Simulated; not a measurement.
# CoS4Mo2, a composed functional: a self-consistent calculation at fixed positions

Program: an electronic-structure code (development build), plane waves with its own PAW datasets. The cell is strained, with displaced atoms. It was generated, and needn't be a real material.

## Input

Lengths are in Å, energies in eV and positions fractional. Keys for the starting density, mixing and convergence are left out.

```yaml
crystal:
  lattice:
    - [-0.039402, 3.411782, 0.03267]
    - [3.533552, -1.698852, 5.174621]
    - [3.074458, -0.085741, -5.450884]
  atoms:
    - { symbol: Co, position: [0.994884, 0.992757, 0.988527] }
    - { symbol: S, position: [0.360294, 0.732639, 0.048941] }
    - { symbol: S, position: [0.593707, 0.295274, 0.004444] }
    - { symbol: S, position: [0.045433, 0.173868, 0.427735] }
    - { symbol: S, position: [0.89051, 0.792019, 0.563208] }
    - { symbol: Mo, position: [0.315296, 0.511916, 0.31392] }
    - { symbol: Mo, position: [0.662589, 0.480861, 0.681571] }
kpoints:
  mp_grid: { grid: [4, 2, 2], shift: [0, 0, 0] }
magnetization:
  spin_polarized: false
scf:
  occupations: { method: fermi_dirac }
hamiltonian:
  pseudopotentials: { kind: paw }
  xc:
    exchange: hjs_pbesol
    correlation: pbesol
    exx: { coeff: 0.24, omega: 0.155 }
basis:
  ecutwfc: 420
```

## Result

The hybrid ran on the mesh above. Its free energy and density were then corrected to a 6×3×3 mesh, by adding the change that a PBEsol run showed between the two meshes.

- Free energy: -18493.1642 eV per cell, -2641.8806 eV per atom (its zero depends on the PAW datasets)
- Valence electrons: 69
- k-points at the start of the run: 12
- Spin: not polarised

Electrons near each atom are the smooth valence density's integral over a sphere (radii in Å: Co 1.39, S 1.32, Mo 1.40). The spheres may overlap, only waves up to 11 Å⁻¹ are summed, and the values aren't ionic charges.

| Atom | Electrons |
|---|---|
| Co 1 | 16.54 |
| S 2 | 5.32 |
| S 3 | 5.49 |
| S 4 | 5.36 |
| S 5 | 5.56 |
| Mo 6 | 12.83 |
| Mo 7 | 12.54 |

Long-wave Fourier components of the smooth valence density, as its integral over the cell times exp(-iG·r), in electrons:

| h k l | d, Å | Re | Im |
|---|---|---|---|
| 0 1 0 | 5.611 | -5.94 | 0.70 |
| 0 0 1 | 5.600 | 6.62 | -0.84 |
| 0 1 -1 | 5.325 | 19.8 | -0.53 |
| 0 1 1 | 3.296 | 16.8 | 1.39 |
| 1 -1 0 | 3.273 | 20.9 | -0.16 |
| 1 0 0 | 3.253 | 6.08 | 0.24 |
| 0 2 -1 | 3.128 | 9.68 | 1.15 |
| 0 1 -2 | 3.123 | 19.4 | -2.07 |
| 1 0 -1 | 3.028 | 21.7 | -1.33 |
| 1 -1 1 | 2.960 | 18.8 | 0.93 |
| 0 2 0 | 2.805 | 18.5 | 1.74 |
| 0 0 2 | 2.800 | 9.71 | 0.18 |
| 1 -1 -1 | 2.708 | -8.20 | -2.73 |
| 0 2 -2 | 2.662 | -5.91 | -1.93 |

This state isn't known to be the ground state.
